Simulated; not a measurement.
# Bi4Sm2Pd2, PBE +U: a self-consistent calculation at fixed positions

Program: an electronic-structure code (development build), plane waves with its own PAW datasets. The cell is a known structure type with other elements put in, then strained and with its atoms displaced. It was generated, and needn't be a real material.

## Input

Lengths are in Å, energies in eV and positions fractional. Keys for the starting density, mixing and convergence are left out.

```yaml
crystal:
  lattice:
    - [4.599053, 0.006726, 0.02178]
    - [0.006726, 4.532017, -0.006609]
    - [0.046811, -0.014205, 9.431161]
  atoms:
    - { symbol: Bi, position: [0.274581, 0.285345, 0.839618] }
    - { symbol: Bi, position: [0.726705, 0.726021, 0.185609] }
    - { symbol: Sm, position: [0.79522, 0.746728, 0.764169], spin: 5.0 }
    - { symbol: Sm, position: [0.268942, 0.245342, 0.244758], spin: -5.0 }
    - { symbol: Bi, position: [0.747707, 0.233164, 0.514147] }
    - { symbol: Bi, position: [0.282713, 0.703369, 0.498933] }
    - { symbol: Pd, position: [0.76006, 0.284002, 0.018079], spin: 1.0 }
    - { symbol: Pd, position: [0.25956, 0.727397, 0.992703], spin: -1.0 }
kpoints:
  mp_grid: { grid: [4, 4, 2], shift: [0.0, 0.0, 0.5] }
magnetization:
  spin_polarized: true
scf:
  occupations: { method: fermi_dirac }
hamiltonian:
  pseudopotentials: { kind: paw }
  xc: pbe
  hubbard: { projectors: atomic, sites: [{ species: Sm, l: f, u_eff: 7.2 }] }
basis:
  ecutwfc: 420
```

## Result

- Free energy: -80023.0645 eV per cell, -10002.8831 eV per atom (its zero depends on the PAW datasets)
- Energy extrapolated to zero smearing: -80022.9901 eV per cell
- Valence electrons: 128
- k-points at the start of the run: 16
- Spin: collinear
- Total spin moment of the cell: about 0.0 μB

Electrons near each atom are the smooth valence density's integral over a sphere (radii in Å: Bi 1.40, Sm 1.40, Pd 1.40). The spheres may overlap, only waves up to 11 Å⁻¹ are summed, and the values aren't ionic charges. The spin moments are the program's own, from other spheres that don't overlap.

| Atom | Electrons | Spin moment, μB |
|---|---|---|
| Bi 1 | 13.05 | -0.01 |
| Bi 2 | 13.00 | 0.01 |
| Sm 3 | 13.92 | 5.86 |
| Sm 4 | 13.93 | -5.86 |
| Bi 5 | 12.92 | 0.00 |
| Bi 6 | 12.92 | 0.00 |
| Pd 7 | 17.39 | 0.00 |
| Pd 8 | 17.43 | -0.01 |

Long-wave Fourier components of the smooth valence density, as its integral over the cell times exp(-iG·r), in electrons:

| h k l | d, Å | Re | Im |
|---|---|---|---|
| 0 0 1 | 9.431 | 21.2 | -1.10 |
| 0 0 2 | 4.715 | 15.1 | -0.47 |
| 1 0 0 | 4.599 | -3.77 | -0.15 |
| 0 1 0 | 4.532 | -11.2 | -0.08 |
| 1 0 1 | 4.149 | -1.45 | 3.31 |
| 1 0 -1 | 4.118 | 3.64 | -5.49 |
| 0 1 -1 | 4.090 | 0.77 | 0.56 |
| 0 1 1 | 4.080 | -10.6 | -0.81 |
| 1 0 2 | 3.308 | 15.4 | -2.00 |
| 1 0 -2 | 3.276 | -19.1 | -2.03 |
| 0 1 -2 | 3.272 | -10.2 | -1.27 |
| 0 1 2 | 3.263 | 1.56 | -2.50 |
| 1 1 0 | 3.233 | 6.61 | 3.38 |
| 1 -1 0 | 3.223 | -5.00 | 1.80 |

This state isn't known to be the ground state. An open f shell has many self-consistent states, and a run often ends in a higher one.
